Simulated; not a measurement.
# Se4Rh4, PBE0: a self-consistent calculation at fixed positions

Program: an electronic-structure code (development build), plane waves with its own PAW datasets. The cell is strained, with displaced atoms. It was generated, and needn't be a real material.

## Input

Lengths are in Å, energies in eV and positions fractional. Keys for the starting density, mixing and convergence are left out.

```yaml
crystal:
  lattice:
    - [5.551029, 3.16655, -0.003356]
    - [-1.841668, 3.151525, -0.005199]
    - [1.856076, 3.150749, 5.57661]
  atoms:
    - { symbol: Se, position: [0.042774, 0.374769, 0.247058] }
    - { symbol: Se, position: [0.550925, 0.87912, 0.247698] }
    - { symbol: Se, position: [0.468247, 0.133915, 0.746152] }
    - { symbol: Se, position: [0.953906, 0.633011, 0.745879] }
    - { symbol: Rh, position: [0.999866, 0.996215, 0.999183] }
    - { symbol: Rh, position: [0.497204, 0.523511, 0.995631] }
    - { symbol: Rh, position: [0.240737, 0.259995, 0.505123] }
    - { symbol: Rh, position: [0.754158, 0.7494, 0.492128] }
kpoints:
  mp_grid: { grid: [2, 4, 2], shift: [0, 0, 0] }
magnetization:
  spin_polarized: false
scf:
  occupations: { method: fermi_dirac }
hamiltonian:
  pseudopotentials: { kind: paw }
  xc: pbe0
basis:
  ecutwfc: 420
```

## Result

The hybrid ran on the mesh above. Its free energy and density were then corrected to a 3×5×3 mesh, by adding the change that a PBE run showed between the two meshes.

- Free energy: -47501.3045 eV per cell, -5937.6631 eV per atom (its zero depends on the PAW datasets)
- Valence electrons: 132
- k-points at the start of the run: 12
- Spin: not polarised

Electrons near each atom are the smooth valence density's integral over a sphere (radii in Å: Se 1.40, Rh 1.40). The spheres may overlap, only waves up to 11 Å⁻¹ are summed, and the values aren't ionic charges.

| Atom | Electrons |
|---|---|
| Se 1 | 15.29 |
| Se 2 | 15.25 |
| Se 3 | 15.27 |
| Se 4 | 15.28 |
| Rh 5 | 16.50 |
| Rh 6 | 16.49 |
| Rh 7 | 16.46 |
| Rh 8 | 16.56 |

Long-wave Fourier components of the smooth valence density, as its integral over the cell times exp(-iG·r), in electrons:

| h k l | d, Å | Re | Im |
|---|---|---|---|
| 0 0 1 | 5.581 | -0.22 | 0.22 |
| 1 0 0 | 5.548 | 1.14 | 1.68 |
| 1 0 1 | 5.543 | -0.51 | -1.12 |
| 0 1 0 | 3.472 | -0.48 | 1.80 |
| 0 1 1 | 3.466 | 1.67 | 1.42 |
| 1 0 -1 | 3.217 | -1.42 | 0.44 |
| 1 0 2 | 3.214 | -0.72 | -2.38 |
| 2 0 1 | 3.195 | 21.9 | 2.34 |
| 1 -1 0 | 3.184 | 23.4 | 2.48 |
| 1 1 1 | 3.155 | 22.0 | -0.07 |
| 0 0 2 | 2.790 | -0.81 | -0.71 |
| 2 0 0 | 2.774 | 35.2 | -2.05 |
| 2 0 2 | 2.772 | -35.0 | 0.35 |
| 1 -1 1 | 2.768 | 36.0 | 1.70 |

This state isn't known to be the ground state.
